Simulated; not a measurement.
# Pt5GeB3La3, PBE: a self-consistent calculation at fixed positions

Program: an electronic-structure code (development build), plane waves with its own PAW datasets. The cell is a crystal's, with a point defect. It was generated, and needn't be a real material.

## Input

Lengths are in Å, energies in eV and positions fractional. Keys for the starting density, mixing and convergence are left out.

```yaml
crystal:
  lattice:
    - [5.537522, 0.00996, 0.091691]
    - [-2.760135, 5.006433, -0.241528]
    - [0.131713, -0.324579, 8.077983]
  atoms:
    - { symbol: Pt, position: [0.154183, 0.292747, 0.017844] }
    - { symbol: Ge, position: [0.837424, 0.149038, 0.324646] }
    - { symbol: Pt, position: [0.70477, 0.840119, 0.668592] }
    - { symbol: Pt, position: [0.850486, 0.70483, 0.013241] }
    - { symbol: Pt, position: [0.142469, 0.864658, 0.338686] }
    - { symbol: Pt, position: [0.303795, 0.144191, 0.666171] }
    - { symbol: B, position: [0.495664, 0.005979, 0.497288] }
    - { symbol: B, position: [0.494228, 0.483468, 0.835045] }
    - { symbol: B, position: [0.993453, 0.487862, 0.166217] }
    - { symbol: La, position: [0.488816, 0.980257, 0.002425] }
    - { symbol: La, position: [0.487576, 0.495007, 0.33459] }
    - { symbol: La, position: [0.998141, 0.494091, 0.660368] }
kpoints:
  mp_grid: { grid: [4, 4, 3], shift: [0.5, 0.0, 0.5] }
magnetization:
  spin_polarized: false
scf:
  occupations: { method: fermi_dirac }
  lower_state_search: "off"
hamiltonian:
  pseudopotentials: { kind: paw }
  xc: pbe
basis:
  ecutwfc: 420
```

## Result

- Free energy: -86136.4240 eV per cell, -7178.0353 eV per atom (its zero depends on the PAW datasets)
- Energy extrapolated to zero smearing: -86136.3390 eV per cell
- Valence electrons: 146
- k-points at the start of the run: 24
- Spin: not polarised

Electrons near each atom are the smooth valence density's integral over a sphere (radii in Å: Pt 1.40, Ge 1.40, B 1.15, La 1.40). The spheres may overlap, only waves up to 11 Å⁻¹ are summed, and the values aren't ionic charges.

| Atom | Electrons |
|---|---|
| Pt 1 | 17.11 |
| Ge 2 | 13.11 |
| Pt 3 | 16.95 |
| Pt 4 | 17.01 |
| Pt 5 | 17.05 |
| Pt 6 | 17.16 |
| B 7 | 2.95 |
| B 8 | 2.82 |
| B 9 | 2.93 |
| La 10 | 8.24 |
| La 11 | 8.24 |
| La 12 | 8.20 |

Long-wave Fourier components of the smooth valence density, as its integral over the cell times exp(-iG·r), in electrons:

| h k l | d, Å | Re | Im |
|---|---|---|---|
| 0 0 1 | 8.056 | 1.54 | -0.52 |
| 0 1 0 | 5.000 | 16.4 | 2.23 |
| 1 0 0 | 4.854 | 14.0 | -2.32 |
| 1 -1 0 | 4.832 | 19.6 | -4.48 |
| 0 1 -1 | 4.407 | -14.2 | -1.60 |
| 1 -1 1 | 4.272 | 7.62 | 14.4 |
| 1 0 -1 | 4.175 | 9.89 | 15.1 |
| 1 0 1 | 4.140 | 6.84 | -13.1 |
| 0 1 1 | 4.105 | -15.0 | 0.13 |
| 0 0 2 | 4.028 | 0.75 | -7.65 |
| 1 -1 -1 | 4.026 | 8.52 | -8.52 |
| 0 1 -2 | 3.265 | -6.81 | -0.26 |
| 1 -1 2 | 3.201 | 6.27 | -9.59 |
| 1 0 -2 | 3.114 | 3.72 | -5.82 |

This state isn't known to be the ground state.
